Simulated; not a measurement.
# Yb2O4Sr2Bi2, PBE +U: a self-consistent calculation at fixed positions

Program: an electronic-structure code (development build), plane waves with its own PAW datasets. The cell is a known structure type with other elements put in, at an estimated volume. It was generated, and needn't be a real material.

## Input

Lengths are in Å, energies in eV and positions fractional. Keys for the starting density, mixing and convergence are left out.

```yaml
crystal:
  lattice:
    - [5.55208455, 0.0, 0.0]
    - [2.77604227, -6.39818581, 0.0]
    - [0.0, 0.0, -5.42350056]
  atoms:
    - { symbol: Yb, position: [0.7445, 0.511, 0.75] }
    - { symbol: Yb, position: [0.2555, 0.489, 0.25] }
    - { symbol: O, position: [0.247, 0.0, 0.0] }
    - { symbol: O, position: [0.753, 0.0, 0.5] }
    - { symbol: O, position: [0.753, 0.0, 0.0] }
    - { symbol: O, position: [0.247, 0.0, 0.5] }
    - { symbol: Sr, position: [0.405, 0.19, 0.75] }
    - { symbol: Sr, position: [0.595, 0.81, 0.25] }
    - { symbol: Bi, position: [0.0739, 0.8522, 0.75] }
    - { symbol: Bi, position: [0.9261, 0.1478, 0.25] }
kpoints:
  mp_grid: { grid: [4, 3, 4], shift: [0.5, 0.5, 0.5] }
magnetization:
  spin_polarized: true
scf:
  occupations: { method: fermi_dirac }
hamiltonian:
  pseudopotentials: { kind: paw }
  xc: pbe
  hubbard:
    projectors: all-electron-atomic
    sites: [{ species: Yb, l: f, u_eff: 5.58 }]
basis:
  ecutwfc: 420
```

## Result

- Free energy: -61738.6803 eV per cell, -6173.8680 eV per atom (its zero depends on the PAW datasets)
- Energy extrapolated to zero smearing: -61738.5806 eV per cell
- Valence electrons: 122
- k-points at the start of the run: 12
- Spin: collinear, with every site's spin moment under 0.01 μB

Electrons near each atom are the smooth valence density's integral over a sphere (radii in Å: Yb 1.40, O 0.95, Sr 1.40, Bi 1.40). The spheres may overlap, only waves up to 11 Å⁻¹ are summed, and the values aren't ionic charges.

| Atom | Electrons |
|---|---|
| Yb 1 | 22.15 |
| Yb 2 | 22.15 |
| O 3 | 5.76 |
| O 4 | 5.76 |
| O 5 | 5.76 |
| O 6 | 5.76 |
| Sr 7 | 8.39 |
| Sr 8 | 8.39 |
| Bi 9 | 13.06 |
| Bi 10 | 13.06 |

Long-wave Fourier components of the smooth valence density, as its integral over the cell times exp(-iG·r), in electrons:

| h k l | d, Å | Re | Im |
|---|---|---|---|
| 0 1 0 | 6.398 | 0.59 | 0.00 |
| 1 0 0 | 5.093 | 7.51 | 0.00 |
| 1 1 0 | 5.093 | 7.51 | 0.00 |
| 0 1 1 | 4.137 | -7.41 | 0.00 |
| 0 1 -1 | 4.137 | 7.41 | 0.00 |
| 1 0 1 | 3.713 | -21.4 | 0.00 |
| 1 0 -1 | 3.713 | 21.4 | 0.00 |
| 1 1 1 | 3.713 | 21.4 | 0.00 |
| 1 1 -1 | 3.713 | -21.4 | 0.00 |
| 1 2 0 | 3.382 | 9.14 | 0.00 |
| 1 -1 0 | 3.382 | 9.14 | 0.00 |
| 0 2 0 | 3.199 | 40.9 | 0.00 |
| 1 2 1 | 2.870 | -55.5 | 0.00 |
| 1 2 -1 | 2.870 | 55.5 | 0.00 |

This state isn't known to be the ground state.
